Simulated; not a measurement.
# Sm4Tl2Ge4Yb2Zn2Sn2, r2SCAN: a self-consistent calculation at fixed positions

Program: an electronic-structure code (development build), plane waves with its own PAW datasets. The cell is a stack of two films. It was generated, and needn't be a real material.

## Input

Lengths are in Å, energies in eV and positions fractional. Keys for the starting density, mixing and convergence are left out.

```yaml
crystal:
  lattice:
    - [4.389854, -0.051912, -0.02974]
    - [-0.086554, 7.3536, -0.169962]
    - [-0.077214, -0.264659, 11.610249]
  atoms:
    - { symbol: Sm, position: [0.57116, 0.126684, 0.265355] }
    - { symbol: Sm, position: [0.550274, 0.270861, 0.571825] }
    - { symbol: Sm, position: [0.574888, 0.785322, 0.05046] }
    - { symbol: Sm, position: [0.557701, 0.637465, 0.353962] }
    - { symbol: Tl, position: [0.085649, 0.957898, 0.460827] }
    - { symbol: Tl, position: [0.073593, 0.453884, 0.156153] }
    - { symbol: Ge, position: [0.080964, 0.340631, 0.384092] }
    - { symbol: Ge, position: [0.058376, 0.073524, 0.075876] }
    - { symbol: Ge, position: [0.085077, 0.574195, 0.541239] }
    - { symbol: Ge, position: [0.081197, 0.824656, 0.222074] }
    - { symbol: Yb, position: [0.595569, 0.466915, 0.812103] }
    - { symbol: Yb, position: [0.576925, 0.967065, 0.804531] }
    - { symbol: Zn, position: [0.079203, 0.28337, 0.934799] }
    - { symbol: Zn, position: [0.07265, 0.785939, 0.691888] }
    - { symbol: Sn, position: [0.089681, 0.713651, 0.932424] }
    - { symbol: Sn, position: [0.080302, 0.192275, 0.691303] }
kpoints:
  mp_grid: { grid: [4, 3, 2], shift: [0.5, 0.0, 0.0] }
magnetization:
  spin_polarized: false
scf:
  occupations: { method: cold, width: 0.0976 }
hamiltonian:
  pseudopotentials: { kind: paw }
  xc: r2scan
basis:
  ecutwfc: 500
```

## Result

- Free energy: -119483.2522 eV per cell, -7467.7033 eV per atom (its zero depends on the PAW datasets)
- Energy extrapolated to zero smearing: -119483.2963 eV per cell
- Valence electrons: 246
- k-points at the start of the run: 12
- Spin: not polarised

Electrons near each atom are the smooth valence density's integral over a sphere (radii in Å: Sm 1.40, Tl 1.40, Ge 1.40, Yb 1.40, Zn 1.40, Sn 1.40). The spheres may overlap, only waves up to 11 Å⁻¹ are summed, and the values aren't ionic charges.

| Atom | Electrons |
|---|---|
| Sm 1 | 13.77 |
| Sm 2 | 14.00 |
| Sm 3 | 14.05 |
| Sm 4 | 13.73 |
| Tl 5 | 11.40 |
| Tl 6 | 11.37 |
| Ge 7 | 13.13 |
| Ge 8 | 13.12 |
| Ge 9 | 13.08 |
| Ge 10 | 13.13 |
| Yb 11 | 22.10 |
| Yb 12 | 22.10 |
| Zn 13 | 11.33 |
| Zn 14 | 11.38 |
| Sn 15 | 12.65 |
| Sn 16 | 12.64 |

Long-wave Fourier components of the smooth valence density, as its integral over the cell times exp(-iG·r), in electrons:

| h k l | d, Å | Re | Im |
|---|---|---|---|
| 0 0 1 | 11.600 | 6.65 | 13.1 |
| 0 1 0 | 7.346 | 2.76 | 1.28 |
| 0 1 -1 | 6.340 | 5.22 | 17.9 |
| 0 1 1 | 6.081 | 18.3 | 12.6 |
| 0 0 2 | 5.800 | -17.5 | 13.8 |
| 0 1 -2 | 4.658 | -8.57 | 15.8 |
| 0 1 2 | 4.453 | -12.7 | -11.5 |
| 1 0 0 | 4.389 | 17.3 | -12.2 |
| 1 0 -1 | 4.124 | 7.94 | 24.9 |
| 1 0 1 | 4.085 | -15.2 | -10.1 |
| 0 0 3 | 3.867 | -13.4 | -9.65 |
| 1 -1 0 | 3.808 | -1.91 | 0.54 |
| 1 1 0 | 3.728 | -0.35 | 0.36 |
| 0 2 0 | 3.673 | -4.40 | 8.73 |

This state isn't known to be the ground state.
